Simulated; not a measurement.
# In4O6, r2SCANh: a self-consistent calculation at fixed positions

Program: an electronic-structure code (development build), plane waves with its own PAW datasets. The cell is strained, with displaced atoms. It was generated, and needn't be a real material.

## Input

Lengths are in Å, energies in eV and positions fractional. Keys for the starting density, mixing and convergence are left out.

```yaml
crystal:
  lattice:
    - [2.617655, 4.756012, -0.049972]
    - [-2.902771, 4.920625, -0.039573]
    - [0.085873, -3.271117, 4.659334]
  atoms:
    - { symbol: In, position: [0.317878, 0.411269, 0.035378] }
    - { symbol: In, position: [0.179576, 0.110017, 0.440246] }
    - { symbol: In, position: [0.614539, 0.644813, 0.971591] }
    - { symbol: In, position: [0.907473, 0.869081, 0.577611] }
    - { symbol: O, position: [0.546275, 0.957237, 0.738706] }
    - { symbol: O, position: [0.232123, 0.578666, 0.717777] }
    - { symbol: O, position: [0.953259, 0.253164, 0.744697] }
    - { symbol: O, position: [0.395047, 0.036047, 0.215549] }
    - { symbol: O, position: [0.738606, 0.474142, 0.25264] }
    - { symbol: O, position: [0.098499, 0.685433, 0.230414] }
kpoints:
  mp_grid: { grid: [3, 2, 2], shift: [0, 0, 0] }
magnetization:
  spin_polarized: false
scf:
  occupations: { method: gaussian, width: 0.0592 }
hamiltonian:
  pseudopotentials: { kind: paw }
  xc: r2scanh
basis:
  ecutwfc: 500
```

## Result

The hybrid ran on the mesh above. Its free energy and density were then corrected to a 4×4×4 mesh, by adding the change that an r2SCAN run showed between the two meshes.

- Free energy: -25853.5390 eV per cell, -2585.3539 eV per atom (its zero depends on the PAW datasets)
- Valence electrons: 88
- k-points at the start of the run: 8
- Spin: not polarised

Electrons near each atom are the smooth valence density's integral over a sphere (radii in Å: In 1.40, O 0.95). The spheres may overlap, only waves up to 11 Å⁻¹ are summed, and the values aren't ionic charges.

| Atom | Electrons |
|---|---|
| In 1 | 12.55 |
| In 2 | 11.89 |
| In 3 | 12.01 |
| In 4 | 11.93 |
| O 5 | 5.71 |
| O 6 | 5.92 |
| O 7 | 5.79 |
| O 8 | 5.80 |
| O 9 | 5.78 |
| O 10 | 6.00 |

Long-wave Fourier components of the smooth valence density, as its integral over the cell times exp(-iG·r), in electrons:

| h k l | d, Å | Re | Im |
|---|---|---|---|
| 0 0 1 | 4.629 | 1.51 | 0.59 |
| 0 1 0 | 4.626 | -1.99 | 4.97 |
| 1 1 -1 | 4.590 | 4.22 | -2.71 |
| 1 0 0 | 4.409 | 1.20 | -9.11 |
| 0 1 -1 | 4.023 | -20.2 | -1.93 |
| 1 1 0 | 3.930 | -6.77 | -2.19 |
| 1 0 -1 | 3.900 | -13.8 | -1.70 |
| 1 2 -1 | 2.856 | 18.2 | -0.67 |
| 1 1 -2 | 2.845 | -16.3 | 1.29 |
| 0 1 1 | 2.828 | -20.8 | 4.45 |
| 1 0 1 | 2.769 | -21.6 | 2.57 |
| 1 -1 0 | 2.757 | 11.5 | 0.60 |
| 2 1 -1 | 2.712 | 10.3 | -1.69 |
| 1 2 -2 | 2.446 | 20.0 | -3.17 |

This state isn't known to be the ground state.
